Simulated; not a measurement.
# Ir2F6N, PBE: a self-consistent calculation at fixed positions

Program: an electronic-structure code (development build), plane waves with its own PAW datasets. The cell is a crystal's, with a point defect. It was generated, and needn't be a real material.

## Input

Lengths are in Å, energies in eV and positions fractional. Keys for the starting density, mixing and convergence are left out.

```yaml
crystal:
  lattice:
    - [0.039053, -2.980516, 4.233223]
    - [2.309273, -1.617241, -4.124093]
    - [3.31828, 1.594744, 4.16069]
  atoms:
    - { symbol: Ir, position: [0.990425, 0.994953, 0.996459] }
    - { symbol: Ir, position: [0.508274, 0.50006, 0.497477] }
    - { symbol: F, position: [0.422115, 0.923063, 0.755447] }
    - { symbol: F, position: [0.095296, 0.262348, 0.75251] }
    - { symbol: F, position: [0.744964, 0.57919, 0.752617] }
    - { symbol: F, position: [0.583923, 0.085376, 0.251349] }
    - { symbol: F, position: [0.91161, 0.748247, 0.253088] }
    - { symbol: F, position: [0.25177, 0.427752, 0.252836] }
    - { symbol: "N", position: [0.659969, 0.31502, 0.91928] }
kpoints:
  mp_grid: { grid: [4, 4, 4], shift: [0.0, 0.0, 0.0] }
magnetization:
  spin_polarized: false
scf:
  occupations: { method: fermi_dirac, width: 0.0659 }
  lower_state_search: "off"
hamiltonian:
  pseudopotentials: { kind: paw }
  xc: pbe
basis:
  ecutwfc: 420
```

## Result

- Free energy: -29088.6335 eV per cell, -3232.0704 eV per atom (its zero depends on the PAW datasets)
- Energy extrapolated to zero smearing: -29088.5783 eV per cell
- Valence electrons: 81
- k-points at the start of the run: 36
- Spin: not polarised

Electrons near each atom are the smooth valence density's integral over a sphere (radii in Å: Ir 1.40, F 0.96, N 1.02). The spheres may overlap, only waves up to 11 Å⁻¹ are summed, and the values aren't ionic charges.

| Atom | Electrons |
|---|---|
| Ir 1 | 15.83 |
| Ir 2 | 15.90 |
| F 3 | 6.65 |
| F 4 | 6.70 |
| F 5 | 6.69 |
| F 6 | 6.69 |
| F 7 | 6.71 |
| F 8 | 6.65 |
| N 9 | 4.29 |

Long-wave Fourier components of the smooth valence density, as its integral over the cell times exp(-iG·r), in electrons:

| h k l | d, Å | Re | Im |
|---|---|---|---|
| 0 0 1 | 4.763 | 3.72 | 1.87 |
| 1 0 0 | 4.311 | -2.75 | 4.62 |
| 0 1 0 | 4.198 | -2.30 | -3.27 |
| 1 -1 1 | 4.171 | -0.40 | -2.59 |
| 1 0 1 | 3.831 | 20.6 | 2.00 |
| 1 -1 0 | 3.757 | 21.1 | -3.07 |
| 0 1 -1 | 3.698 | 19.6 | -2.28 |
| 1 0 -1 | 2.799 | 17.6 | 2.86 |
| 0 1 1 | 2.789 | 19.2 | -2.36 |
| 1 -1 2 | 2.750 | 19.3 | -2.53 |
| 2 -1 1 | 2.587 | 5.25 | 1.42 |
| 1 1 0 | 2.580 | 4.36 | 1.47 |
| 1 -2 1 | 2.497 | 4.12 | 0.41 |
| 1 0 2 | 2.421 | -1.94 | 1.04 |

This state isn't known to be the ground state.
